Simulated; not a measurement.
# Ir2C2O6, a composed functional: a self-consistent calculation at fixed positions

Program: an electronic-structure code (development build), plane waves with its own PAW datasets. The cell is a known structure type with other elements put in, at an estimated volume. It was generated, and needn't be a real material.

## Input

Lengths are in Å, energies in eV and positions fractional. Keys for the starting density, mixing and convergence are left out.

```yaml
crystal:
  lattice:
    - [4.63015926, 0.0, 0.0]
    - [-2.31507963, 4.00984238, 0.0]
    - [-2.31507963, 1.33661413, 5.32804004]
  atoms:
    - { symbol: Ir, position: [0.0, 0.0, 0.0] }
    - { symbol: Ir, position: [0.5, 0.5, 0.5] }
    - { symbol: C, position: [0.25, 0.75, 0.75] }
    - { symbol: C, position: [0.75, 0.25, 0.25] }
    - { symbol: O, position: [0.5028, 0.75, 0.75] }
    - { symbol: O, position: [0.25, 0.0028, 0.75] }
    - { symbol: O, position: [0.9972, 0.4972, 0.75] }
    - { symbol: O, position: [0.4972, 0.25, 0.25] }
    - { symbol: O, position: [0.75, 0.9972, 0.25] }
    - { symbol: O, position: [0.0028, 0.5028, 0.25] }
kpoints:
  mp_grid: { grid: [5, 5, 4], shift: [0.5, 0.5, 0.0] }
magnetization:
  spin_polarized: false
scf:
  occupations: { method: fermi_dirac }
  lower_state_search: "off"
hamiltonian:
  pseudopotentials: { kind: paw }
  xc: { exchange: r2scan, correlation: pbe }
basis:
  ecutwfc: 500
```

## Result

- Free energy: -27795.2027 eV per cell, -2779.5203 eV per atom (its zero depends on the PAW datasets)
- Energy extrapolated to zero smearing: -27795.0667 eV per cell
- Valence electrons: 78
- k-points at the start of the run: 33
- Spin: not polarised

Electrons near each atom are the smooth valence density's integral over a sphere (radii in Å: Ir 1.40, C 1.06, O 0.95). The spheres may overlap, only waves up to 11 Å⁻¹ are summed, and the values aren't ionic charges.

| Atom | Electrons |
|---|---|
| Ir 1 | 15.74 |
| Ir 2 | 15.74 |
| C 3 | 7.57 |
| C 4 | 7.57 |
| O 5 | 6.22 |
| O 6 | 6.22 |
| O 7 | 6.22 |
| O 8 | 6.22 |
| O 9 | 6.22 |
| O 10 | 6.22 |

Long-wave Fourier components of the smooth valence density, as its integral over the cell times exp(-iG·r), in electrons:

| h k l | d, Å | Re | Im |
|---|---|---|---|
| 1 0 -1 | 3.584 | 8.82 | 0.00 |
| 1 -1 0 | 3.584 | 8.82 | 0.00 |
| 0 1 1 | 3.584 | 8.82 | 0.00 |
| 1 0 1 | 2.830 | 30.9 | 0.00 |
| 1 -1 -2 | 2.830 | 30.9 | 0.00 |
| 0 1 -1 | 2.830 | 30.9 | 0.00 |
| 0 0 2 | 2.664 | -10.6 | 0.00 |
| 1 1 0 | 2.315 | 10.0 | 0.00 |
| 2 -1 -1 | 2.315 | 10.0 | 0.00 |
| 1 -2 -1 | 2.315 | 10.0 | 0.00 |
| 1 1 1 | 2.123 | 13.3 | 0.00 |
| 1 1 -1 | 2.123 | -13.3 | 0.00 |
| 1 -2 0 | 2.123 | 13.3 | 0.00 |
| 2 -1 0 | 2.123 | -13.3 | 0.00 |

This state isn't known to be the ground state.
